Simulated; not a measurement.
# Re2K2Cl2O8, a composed functional: a self-consistent calculation at fixed positions

Program: an electronic-structure code (development build), plane waves with its own PAW datasets. The cell is a known structure type with other elements put in, at an estimated volume. It was generated, and needn't be a real material.

## Input

Lengths are in Å, energies in eV and positions fractional. Keys for the starting density, mixing and convergence are left out.

```yaml
crystal:
  lattice:
    - [5.737111, 0.0, 0.0]
    - [0.0, 9.533806, 0.0]
    - [0.0, 0.0, 4.510501]
  atoms:
    - { symbol: Re, position: [0.0, 0.13176, 0.24821] }
    - { symbol: Re, position: [0.5, 0.86824, 0.74821] }
    - { symbol: K, position: [0.5, 0.32266, 0.7156] }
    - { symbol: K, position: [0.0, 0.67734, 0.2156] }
    - { symbol: Cl, position: [0.5, 0.5359, 0.1625] }
    - { symbol: Cl, position: [0.0, 0.4641, 0.6625] }
    - { symbol: O, position: [0.0, 0.9567, 0.143] }
    - { symbol: O, position: [0.5, 0.0433, 0.643] }
    - { symbol: O, position: [0.2526, 0.2225, 0.139] }
    - { symbol: O, position: [0.2474, 0.7775, 0.639] }
    - { symbol: O, position: [0.7474, 0.2225, 0.139] }
    - { symbol: O, position: [0.7526, 0.7775, 0.639] }
    - { symbol: O, position: [0.0, 0.133, 0.622] }
    - { symbol: O, position: [0.5, 0.867, 0.122] }
kpoints:
  mp_grid: { grid: [3, 2, 4], shift: [0.5, 0.5, 0.5] }
magnetization:
  spin_polarized: false
scf:
  occupations: { method: gaussian, width: 0.077 }
  lower_state_search: "off"
hamiltonian:
  pseudopotentials: { kind: paw }
  xc: { exchange: rpw86, correlation: pbe }
basis:
  ecutwfc: 420
```

## Result

- Free energy: -31772.4430 eV per cell, -2269.4602 eV per atom (its zero depends on the PAW datasets)
- Energy extrapolated to zero smearing: -31772.3982 eV per cell
- Valence electrons: 110
- k-points at the start of the run: 4
- Spin: not polarised

Electrons near each atom are the smooth valence density's integral over a sphere (radii in Å: Re 1.40, K 1.40, Cl 1.28, O 0.95). The spheres may overlap, only waves up to 11 Å⁻¹ are summed, and the values aren't ionic charges.

| Atom | Electrons |
|---|---|
| Re 1 | 15.61 |
| Re 2 | 15.61 |
| K 3 | 7.88 |
| K 4 | 7.88 |
| Cl 5 | 6.02 |
| Cl 6 | 6.02 |
| O 7 | 5.71 |
| O 8 | 5.71 |
| O 9 | 5.69 |
| O 10 | 5.69 |
| O 11 | 5.69 |
| O 12 | 5.69 |
| O 13 | 5.78 |
| O 14 | 5.78 |

Long-wave Fourier components of the smooth valence density, as its integral over the cell times exp(-iG·r), in electrons:

| h k l | d, Å | Re | Im |
|---|---|---|---|
| 0 1 0 | 9.534 | 21.7 | 0.00 |
| 1 1 0 | 4.916 | 0.00 | -11.3 |
| 1 -1 0 | 4.916 | 0.00 | 11.3 |
| 0 2 0 | 4.767 | -12.9 | 0.00 |
| 0 1 1 | 4.077 | -10.2 | -2.48 |
| 0 1 -1 | 4.077 | 10.2 | -2.48 |
| 1 2 0 | 3.666 | 0.00 | -28.8 |
| 1 -2 0 | 3.666 | 0.00 | 28.8 |
| 1 0 1 | 3.546 | -2.93 | -23.1 |
| 1 0 -1 | 3.546 | -2.93 | 23.1 |
| 1 1 1 | 3.323 | 4.15 | -16.3 |
| 1 1 -1 | 3.323 | 4.15 | 16.3 |
| 1 -1 1 | 3.323 | 4.15 | -16.3 |
| 1 -1 -1 | 3.323 | 4.15 | 16.3 |

This state isn't known to be the ground state.
